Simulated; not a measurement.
# Cd2Cr2N12C, PBE +U: a self-consistent calculation at fixed positions

Program: an electronic-structure code (development build), plane waves with its own PAW datasets. The cell is a crystal's, with a point defect. It was generated, and needn't be a real material.

## Input

Lengths are in Å, energies in eV and positions fractional. Keys for the starting density, mixing and convergence are left out.

```yaml
crystal:
  lattice:
    - [7.364264, 4.505283, 0.09411]
    - [-2.34085, 4.307995, -0.04403]
    - [0.006094, -2.914886, 4.584997]
  atoms:
    - { symbol: Cd, position: [0.250082, 0.802792, 0.496349] }
    - { symbol: Cd, position: [0.753009, 0.234956, 0.491753] }
    - { symbol: Cr, position: [0.023018, 0.999951, 0.014604], spin: 3.0 }
    - { symbol: Cr, position: [0.511802, 0.478737, 0.019905], spin: 3.0 }
    - { symbol: "N", position: [0.133242, 0.765213, 0.766474] }
    - { symbol: "N", position: [0.588891, 0.244099, 0.751352] }
    - { symbol: "N", position: [0.465055, 0.697259, 0.8537] }
    - { symbol: "N", position: [0.995824, 0.23146, 0.78341] }
    - { symbol: "N", position: [0.299748, 0.226489, 0.728257] }
    - { symbol: "N", position: [0.819261, 0.746846, 0.764193] }
    - { symbol: "N", position: [0.409549, 0.757665, 0.28394] }
    - { symbol: "N", position: [0.904892, 0.252806, 0.207365] }
    - { symbol: "N", position: [0.042599, 0.755827, 0.211614] }
    - { symbol: "N", position: [0.529616, 0.302898, 0.249581] }
    - { symbol: "N", position: [0.178077, 0.240871, 0.227074] }
    - { symbol: "N", position: [0.670142, 0.724051, 0.180258] }
    - { symbol: C, position: [0.335667, 0.111759, 0.072445] }
kpoints:
  mp_grid: { grid: [2, 4, 4], shift: [0.0, 0.0, 0.5] }
magnetization:
  spin_polarized: true
scf:
  occupations: { method: fermi_dirac, width: 0.0363 }
hamiltonian:
  pseudopotentials: { kind: paw }
  xc: pbe
  hubbard:
    sites: [{ species: Cr, l: d, u_eff: 3.92 }]
    projectors: all-electron-ortho-atomic
total_charge: 1
basis:
  ecutwfc: 420
```

## Result

- Free energy: -28081.2234 eV per cell, -1651.8367 eV per atom (its zero depends on the PAW datasets)
- Energy extrapolated to zero smearing: -28081.2035 eV per cell
- Valence electrons: 131
- k-points at the start of the run: 16
- Spin: collinear
- Total spin moment of the cell: about -2.4 μB

Electrons near each atom are the smooth valence density's integral over a sphere (radii in Å: Cd 1.40, Cr 1.40, N 1.02, C 1.06). The spheres may overlap, only waves up to 11 Å⁻¹ are summed, and the values aren't ionic charges. The spin moments are the program's own, from other spheres that don't overlap.

| Atom | Electrons | Spin moment, μB |
|---|---|---|
| Cd 1 | 19.66 | -0.04 |
| Cd 2 | 18.87 | 0.00 |
| Cr 3 | 16.22 | 0.72 |
| Cr 4 | 16.94 | -0.10 |
| N 5 | 4.60 | -0.60 |
| N 6 | 4.67 | -0.03 |
| N 7 | 4.57 | -0.06 |
| N 8 | 4.30 | 0.97 |
| N 9 | 4.60 | -0.27 |
| N 10 | 4.36 | -1.10 |
| N 11 | 4.59 | 0.21 |
| N 12 | 4.58 | -0.66 |
| N 13 | 4.51 | -0.84 |
| N 14 | 4.72 | -0.04 |
| N 15 | 4.94 | -0.23 |
| N 16 | 4.75 | 0.23 |
| C 17 | 3.31 | 0.05 |

Long-wave Fourier components of the smooth valence density, as its integral over the cell times exp(-iG·r), in electrons:

| h k l | d, Å | Re | Im |
|---|---|---|---|
| 1 0 0 | 8.278 | -2.15 | -6.52 |
| 1 0 -1 | 4.586 | -1.01 | -3.08 |
| 0 0 1 | 4.577 | -0.33 | -5.28 |
| 0 1 -1 | 4.351 | -4.80 | -0.48 |
| 0 1 0 | 4.284 | 7.70 | -4.18 |
| 1 1 -1 | 4.157 | -5.10 | 2.62 |
| 2 0 0 | 4.139 | -2.74 | -4.72 |
| 1 -1 0 | 3.957 | -3.10 | -10.1 |
| 1 1 0 | 3.669 | 48.2 | -8.42 |
| 2 0 -1 | 3.614 | 52.3 | -0.71 |
| 1 -1 1 | 3.604 | 53.1 | -0.66 |
| 1 0 1 | 3.602 | -0.12 | 0.61 |
| 2 1 -1 | 3.295 | 1.62 | -0.25 |
| 2 -1 0 | 3.125 | -9.18 | 1.51 |

This state isn't known to be the ground state.
